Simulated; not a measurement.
# Pt4Hg2Se6, a composed functional: a self-consistent calculation at fixed positions

Program: an electronic-structure code (development build), plane waves with its own PAW datasets. The cell matches entry 9016399 of the Crystallography Open Database, at 0.968 times its volume per atom.

## Input

Lengths are in Å, energies in eV and positions fractional. Keys for the starting density, mixing and convergence are left out.

```yaml
crystal:
  lattice:
    - [7.26825376, 0.0, 0.0]
    - [0.0, 7.26825376, 0.0]
    - [0.0, 0.0, 5.23824296]
  atoms:
    - { symbol: Pt, position: [0.0, 0.0, 0.0] }
    - { symbol: Pt, position: [0.5, 0.0, 0.0] }
    - { symbol: Pt, position: [0.0, 0.5, 0.0] }
    - { symbol: Pt, position: [0.5, 0.5, 0.0] }
    - { symbol: Hg, position: [0.33333, 0.66667, 0.3507] }
    - { symbol: Hg, position: [0.66667, 0.33333, 0.6493] }
    - { symbol: Se, position: [0.8196, 0.1804, 0.2492] }
    - { symbol: Se, position: [0.8196, 0.6392, 0.2492] }
    - { symbol: Se, position: [0.3608, 0.1804, 0.2492] }
    - { symbol: Se, position: [0.1804, 0.8196, 0.7508] }
    - { symbol: Se, position: [0.6392, 0.8196, 0.7508] }
    - { symbol: Se, position: [0.1804, 0.3608, 0.7508] }
kpoints:
  mp_grid: { grid: [3, 3, 4], shift: [0.5, 0.5, 0.0] }
magnetization:
  spin_polarized: false
scf:
  occupations: { method: gaussian, width: 0.0394 }
  lower_state_search: "off"
hamiltonian:
  pseudopotentials: { kind: paw }
  xc: { exchange: r2scan, correlation: pbe }
basis:
  ecutwfc: 500
```

## Result

- Free energy: -110650.2458 eV per cell, -9220.8538 eV per atom (its zero depends on the PAW datasets)
- Energy extrapolated to zero smearing: -110650.2427 eV per cell
- Valence electrons: 208
- k-points at the start of the run: 14
- Spin: not polarised

Electrons near each atom are the smooth valence density's integral over a sphere (radii in Å: Pt 1.40, Hg 1.40, Se 1.40). The spheres may overlap, only waves up to 11 Å⁻¹ are summed, and the values aren't ionic charges.

| Atom | Electrons |
|---|---|
| Pt 1 | 17.06 |
| Pt 2 | 17.49 |
| Pt 3 | 17.49 |
| Pt 4 | 16.87 |
| Hg 5 | 18.59 |
| Hg 6 | 18.59 |
| Se 7 | 15.12 |
| Se 8 | 15.34 |
| Se 9 | 15.34 |
| Se 10 | 15.12 |
| Se 11 | 15.34 |
| Se 12 | 15.34 |

Long-wave Fourier components of the smooth valence density, as the integral over the cell of the density times exp(-iG·r), in electrons:

| h k l | d, Å | Re | Im |
|---|---|---|---|
| 0 1 0 | 7.268 | -12.1 | 0.00 |
| 1 0 0 | 7.268 | -12.1 | 0.00 |
| 0 0 1 | 5.238 | 40.8 | 0.00 |
| 1 1 0 | 5.139 | 7.78 | 0.00 |
| 1 -1 0 | 5.139 | -10.9 | 0.00 |
| 0 1 1 | 4.250 | 3.89 | 0.00 |
| 0 1 -1 | 4.250 | 14.4 | 0.00 |
| 1 0 1 | 4.250 | 14.4 | 0.00 |
| 1 0 -1 | 4.250 | 3.89 | 0.00 |
| 1 1 1 | 3.669 | -17.0 | 0.00 |
| 1 1 -1 | 3.669 | -17.0 | 0.00 |
| 1 -1 1 | 3.669 | 3.22 | 0.00 |
| 1 -1 -1 | 3.669 | 13.5 | 0.00 |
| 0 2 0 | 3.634 | 0.92 | 0.00 |

This state isn't known to be the ground state.
